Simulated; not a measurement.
# CsHf, PBE: a self-consistent calculation at fixed positions

Program: an electronic-structure code (development build), plane waves with its own PAW datasets. The cell is a known structure type with other elements put in, at an estimated volume. It was generated, and needn't be a real material.

## Input

Lengths are in Å, energies in eV and positions fractional. Keys for the starting density, mixing and convergence are left out.

```yaml
crystal:
  lattice:
    - [0.0, 3.262017, 3.262017]
    - [3.262017, 0.0, 3.262017]
    - [3.262017, 3.262017, 0.0]
  atoms:
    - { symbol: Cs, position: [0.0, 0.0, 0.0] }
    - { symbol: Hf, position: [0.5, 0.5, 0.5] }
kpoints:
  mp_grid: { grid: [5, 5, 5], shift: [0.0, 0.0, 0.0] }
magnetization:
  spin_polarized: false
scf:
  occupations: { method: methfessel_paxton, width: 0.0225 }
  lower_state_search: "off"
hamiltonian:
  pseudopotentials: { kind: paw }
  xc: pbe
basis:
  ecutwfc: 420
```

## Result

- Free energy: -21386.8694 eV per cell, -10693.4347 eV per atom (its zero depends on the PAW datasets)
- Energy extrapolated to zero smearing: -21386.8690 eV per cell
- Valence electrons: 35
- k-points at the start of the run: 10
- Spin: not polarised

Electrons near each atom are the smooth valence density's integral over a sphere (radii in Å: Cs 1.40, Hf 1.40). The spheres may overlap, only waves up to 11 Å⁻¹ are summed, and the values aren't ionic charges.

| Atom | Electrons |
|---|---|
| Cs 1 | 6.79 |
| Hf 2 | 23.76 |

Long-wave Fourier components of the smooth valence density, as its integral over the cell times exp(-iG·r), in electrons:

| h k l | d, Å | Re | Im |
|---|---|---|---|
| 0 0 1 | 3.767 | -15.3 | 0.00 |
| 0 1 0 | 3.767 | -15.3 | 0.00 |
| 1 0 0 | 3.767 | -15.3 | 0.00 |
| 1 1 1 | 3.767 | -15.3 | 0.00 |
| 0 1 1 | 3.262 | 21.5 | 0.00 |
| 1 0 1 | 3.262 | 21.5 | 0.00 |
| 1 1 0 | 3.262 | 21.5 | 0.00 |
| 0 1 -1 | 2.307 | 15.5 | 0.00 |
| 1 0 -1 | 2.307 | 15.5 | 0.00 |
| 1 1 2 | 2.307 | 15.5 | 0.00 |
| 1 2 1 | 2.307 | 15.5 | 0.00 |
| 1 -1 0 | 2.307 | 15.5 | 0.00 |
| 2 1 1 | 2.307 | 15.5 | 0.00 |
| 1 1 -1 | 1.967 | -11.4 | 0.00 |

This state isn't known to be the ground state.
